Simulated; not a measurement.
# O3ZnN, r2SCAN: a self-consistent calculation at fixed positions

Program: an electronic-structure code (development build), plane waves with its own PAW datasets. The cell is a known structure type with other elements put in, then strained and with its atoms displaced. It was generated, and needn't be a real material.

## Input

Lengths are in Å, energies in eV and positions fractional. Keys for the starting density, mixing and convergence are left out.

```yaml
crystal:
  lattice:
    - [3.446498, -0.079485, 0.037367]
    - [-0.079485, 3.642099, -0.08807]
    - [0.037367, -0.08807, 3.627451]
  atoms:
    - { symbol: O, position: [0.95753, 0.532179, 0.475875] }
    - { symbol: O, position: [0.536491, 0.013776, 0.485616] }
    - { symbol: O, position: [0.495411, 0.524968, 0.992036] }
    - { symbol: Zn, position: [0.986629, 0.035094, 0.974859] }
    - { symbol: "N", position: [0.539432, 0.482847, 0.502385] }
kpoints:
  mp_grid: { grid: [5, 5, 5], shift: [0.5, 0.0, 0.5] }
magnetization:
  spin_polarized: false
scf:
  occupations: { method: fermi_dirac }
  lower_state_search: "off"
hamiltonian:
  pseudopotentials: { kind: paw }
  xc: r2scan
basis:
  ecutwfc: 500
```

## Result

- Free energy: -5404.9173 eV per cell, -1080.9835 eV per atom (its zero depends on the PAW datasets)
- Energy extrapolated to zero smearing: -5404.8821 eV per cell
- Valence electrons: 35
- k-points at the start of the run: 63
- Spin: not polarised

Electrons near each atom are the smooth valence density's integral over a sphere (radii in Å: O 0.95, Zn 1.40, N 1.02). The spheres may overlap, only waves up to 11 Å⁻¹ are summed, and the values aren't ionic charges.

| Atom | Electrons |
|---|---|
| O 1 | 5.68 |
| O 2 | 5.50 |
| O 3 | 5.48 |
| Zn 4 | 10.64 |
| N 5 | 4.75 |

Long-wave Fourier components of the smooth valence density, as its integral over the cell times exp(-iG·r), in electrons:

| h k l | d, Å | Re | Im |
|---|---|---|---|
| 0 1 0 | 3.636 | 0.73 | -1.03 |
| 0 0 1 | 3.624 | 0.76 | 0.55 |
| 1 0 0 | 3.443 | 0.83 | 3.68 |
| 0 1 -1 | 2.630 | 5.75 | -2.41 |
| 1 -1 0 | 2.557 | 6.15 | 1.01 |
| 1 0 1 | 2.521 | 6.23 | -1.15 |
| 0 1 1 | 2.508 | 6.20 | -0.05 |
| 1 0 -1 | 2.472 | 5.90 | -2.56 |
| 1 1 0 | 2.447 | 6.16 | -0.80 |
| 1 -1 1 | 2.138 | 13.1 | 6.19 |
| 1 1 -1 | 2.045 | 13.2 | -3.76 |
| 1 -1 -1 | 2.044 | 13.5 | 2.20 |
| 1 1 1 | 2.011 | 13.4 | 0.11 |
| 0 2 0 | 1.818 | 14.4 | -4.46 |

This state isn't known to be the ground state.
